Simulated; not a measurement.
# LuO6RuBa2, PBE: a self-consistent calculation at fixed positions

Program: an electronic-structure code (development build), plane waves with its own PAW datasets. The cell is strained, with displaced atoms. It was generated, and needn't be a real material.

## Input

Lengths are in Å, energies in eV and positions fractional. Keys for the starting density, mixing and convergence are left out.

```yaml
crystal:
  lattice:
    - [0.011987, 4.09891, 4.150269]
    - [4.095251, 0.082477, 4.079779]
    - [4.19987, 4.133038, -0.022142]
  atoms:
    - { symbol: Lu, position: [0.967534, 0.012572, 0.983981] }
    - { symbol: O, position: [0.739583, 0.226384, 0.307108] }
    - { symbol: O, position: [0.26035, 0.730985, 0.293019] }
    - { symbol: O, position: [0.291053, 0.703654, 0.742187] }
    - { symbol: O, position: [0.664305, 0.29039, 0.727442] }
    - { symbol: O, position: [0.236746, 0.242024, 0.753027] }
    - { symbol: O, position: [0.730395, 0.732073, 0.270301] }
    - { symbol: Ru, position: [0.480226, 0.498076, 0.480654] }
    - { symbol: Ba, position: [0.250648, 0.214486, 0.276503] }
    - { symbol: Ba, position: [0.768411, 0.729701, 0.751516] }
kpoints:
  mp_grid: { grid: [4, 4, 4], shift: [0.5, 0.5, 0.5] }
magnetization:
  spin_polarized: false
scf:
  occupations: { method: fermi_dirac, width: 0.0234 }
  lower_state_search: "off"
hamiltonian:
  pseudopotentials: { kind: paw }
  xc: pbe
basis:
  ecutwfc: 420
```

## Result

- Free energy: -35921.1847 eV per cell, -3592.1185 eV per atom (its zero depends on the PAW datasets)
- Energy extrapolated to zero smearing: -35921.1765 eV per cell
- Valence electrons: 97
- k-points at the start of the run: 32
- Spin: not polarised

Electrons near each atom are the smooth valence density's integral over a sphere (radii in Å: Lu 1.40, O 0.95, Ru 1.40, Ba 1.40). The spheres may overlap, only waves up to 11 Å⁻¹ are summed, and the values aren't ionic charges.

| Atom | Electrons |
|---|---|
| Lu 1 | 23.21 |
| O 2 | 5.74 |
| O 3 | 5.88 |
| O 4 | 5.69 |
| O 5 | 5.80 |
| O 6 | 5.71 |
| O 7 | 5.70 |
| Ru 8 | 17.00 |
| Ba 9 | 7.42 |
| Ba 10 | 7.41 |

Long-wave Fourier components of the smooth valence density, as its integral over the cell times exp(-iG·r), in electrons:

| h k l | d, Å | Re | Im |
|---|---|---|---|
| 0 0 1 | 4.811 | 2.37 | 1.30 |
| 1 1 1 | 4.778 | 3.31 | 1.25 |
| 1 0 0 | 4.758 | 3.62 | 2.04 |
| 0 1 0 | 4.651 | 5.78 | -1.78 |
| 0 1 1 | 4.139 | 31.5 | -0.89 |
| 1 1 0 | 4.125 | 30.8 | 3.93 |
| 1 0 1 | 4.073 | 31.5 | 6.55 |
| 1 0 -1 | 2.956 | 24.1 | 2.53 |
| 1 1 2 | 2.946 | 24.2 | 10.2 |
| 2 1 1 | 2.916 | 23.7 | 4.83 |
| 1 2 1 | 2.889 | 23.1 | 3.18 |
| 0 1 -1 | 2.881 | 23.0 | -0.52 |
| 1 -1 0 | 2.863 | 24.5 | 4.82 |
| 0 1 2 | 2.525 | 9.45 | -0.09 |

This state isn't known to be the ground state.
